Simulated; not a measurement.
# Sc2Co4, r2SCAN: a self-consistent calculation at fixed positions

Program: an electronic-structure code (development build), plane waves with its own PAW datasets. The cell is a known structure type with other elements put in, at an estimated volume. It was generated, and needn't be a real material.

## Input

Lengths are in Å, energies in eV and positions fractional. Keys for the starting density, mixing and convergence are left out.

```yaml
crystal:
  lattice:
    - [0.0, 3.517505, 3.517505]
    - [3.517505, 0.0, 3.517505]
    - [3.517505, 3.517505, 0.0]
  atoms:
    - { symbol: Sc, position: [0.0, 0.0, 0.0] }
    - { symbol: Sc, position: [0.25, 0.25, 0.25] }
    - { symbol: Co, position: [0.625, 0.625, 0.625] }
    - { symbol: Co, position: [0.125, 0.625, 0.625] }
    - { symbol: Co, position: [0.625, 0.625, 0.125] }
    - { symbol: Co, position: [0.625, 0.125, 0.625] }
kpoints:
  mp_grid: { grid: [5, 5, 5], shift: [0.0, 0.0, 0.0] }
magnetization:
  spin_polarized: false
scf:
  occupations: { method: fermi_dirac }
  lower_state_search: "off"
hamiltonian:
  pseudopotentials: { kind: paw }
  xc: r2scan
basis:
  ecutwfc: 500
```

## Result

- Free energy: -24807.8403 eV per cell, -4134.6400 eV per atom (its zero depends on the PAW datasets)
- Energy extrapolated to zero smearing: -24807.7016 eV per cell
- Valence electrons: 90
- k-points at the start of the run: 10
- Spin: not polarised

Electrons near each atom are the smooth valence density's integral over a sphere (radii in Å: Sc 1.40, Co 1.39). The spheres may overlap, only waves up to 11 Å⁻¹ are summed, and the values aren't ionic charges.

| Atom | Electrons |
|---|---|
| Sc 1 | 9.43 |
| Sc 2 | 9.43 |
| Co 3 | 16.85 |
| Co 4 | 16.85 |
| Co 5 | 16.85 |
| Co 6 | 16.85 |

Long-wave Fourier components of the smooth valence density, as its integral over the cell times exp(-iG·r), in electrons:

| h k l | d, Å | Re | Im |
|---|---|---|---|
| 0 0 1 | 4.062 | -12.4 | 12.4 |
| 0 1 0 | 4.062 | -12.4 | 12.4 |
| 1 0 0 | 4.062 | -12.4 | 12.4 |
| 1 1 1 | 4.062 | -12.4 | -12.4 |
| 0 1 -1 | 2.487 | 10.4 | 0.00 |
| 1 0 -1 | 2.487 | 10.4 | 0.00 |
| 1 1 2 | 2.487 | 10.4 | 0.00 |
| 1 2 1 | 2.487 | 10.4 | 0.00 |
| 1 -1 0 | 2.487 | 10.4 | 0.00 |
| 2 1 1 | 2.487 | 10.4 | 0.00 |
| 0 1 2 | 2.121 | 18.6 | 18.6 |
| 0 2 1 | 2.121 | 18.6 | 18.6 |
| 1 0 2 | 2.121 | 18.6 | 18.6 |
| 1 1 -1 | 2.121 | 18.6 | -18.6 |

This state isn't known to be the ground state.
